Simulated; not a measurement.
# C2GeH4, PBEsol: a self-consistent calculation at fixed positions

Program: an electronic-structure code (development build), plane waves with its own PAW datasets. The system is an isolated atom, molecule or cluster in a periodic box.

## Input

Lengths are in Å, energies in eV and positions fractional. Keys for the starting density, mixing and convergence are left out.

```yaml
crystal:
  lattice:
    - [15.05631, 0.0, 0.0]
    - [0.0, 13.489194, 0.0]
    - [0.0, 0.0, 14.856217]
  atoms:
    - { symbol: C, position: [0.408589007, 0.430455077, 0.587765179] }
    - { symbol: C, position: [0.461781974, 0.454514331, 0.530633059] }
    - { symbol: Ge, position: [0.551653674, 0.496416238, 0.454103308] }
    - { symbol: H, position: [0.356720541, 0.398162779, 0.638474936] }
    - { symbol: H, position: [0.545736074, 0.433531863, 0.361525064] }
    - { symbol: H, position: [0.643279459, 0.48442895, 0.488453743] }
    - { symbol: H, position: [0.530477088, 0.601837221, 0.420695443] }
kpoints:
  mp_grid: { grid: [1, 1, 1], shift: [0.0, 0.0, 0.0] }
magnetization:
  spin_polarized: false
scf:
  occupations: { method: cold, width: 0.0297 }
  lower_state_search: "off"
hamiltonian:
  pseudopotentials: { kind: paw }
  xc: pbesol
basis:
  ecutwfc: 420
```

## Result

- Free energy: -4805.7823 eV per cell, -686.5403 eV per atom (its zero depends on the PAW datasets)
- Energy extrapolated to zero smearing: -4805.7823 eV per cell
- Valence electrons: 26
- k-points at the start of the run: 1
- Spin: not polarised

Electrons near each atom are the smooth valence density's integral over a sphere (radii in Å: C 1.06, Ge 1.40, H 0.66). The spheres may overlap, only waves up to 11 Å⁻¹ are summed, and the values aren't ionic charges.

| Atom | Electrons |
|---|---|
| C 1 | 4.37 |
| C 2 | 4.41 |
| Ge 3 | 13.71 |
| H 4 | 0.73 |
| H 5 | 0.64 |
| H 6 | 0.70 |
| H 7 | 0.67 |

Long-wave Fourier components of the smooth valence density, as its integral over the cell times exp(-iG·r), in electrons:

| h k l | d, Å | Re | Im |
|---|---|---|---|
| 1 0 0 | 15.056 | -23.3 | 1.78 |
| 0 0 1 | 14.856 | -23.5 | -1.69 |
| 0 1 0 | 13.489 | -24.4 | -3.53 |
| 1 0 1 | 10.575 | 24.4 | -0.03 |
| 1 0 -1 | 10.575 | 17.7 | -3.99 |
| 1 1 0 | 10.047 | 20.5 | 0.87 |
| 1 -1 0 | 10.047 | 23.2 | -4.98 |
| 0 1 1 | 9.987 | 23.4 | 4.78 |
| 0 1 -1 | 9.987 | 20.8 | 1.08 |
| 1 1 1 | 8.322 | -22.8 | -3.14 |
| 1 1 -1 | 8.322 | -14.7 | 2.67 |
| 1 -1 1 | 8.322 | -23.0 | 3.45 |
| 1 -1 -1 | 8.322 | -19.0 | 5.90 |
| 2 0 0 | 7.528 | 16.4 | -3.64 |

This state isn't known to be the ground state.
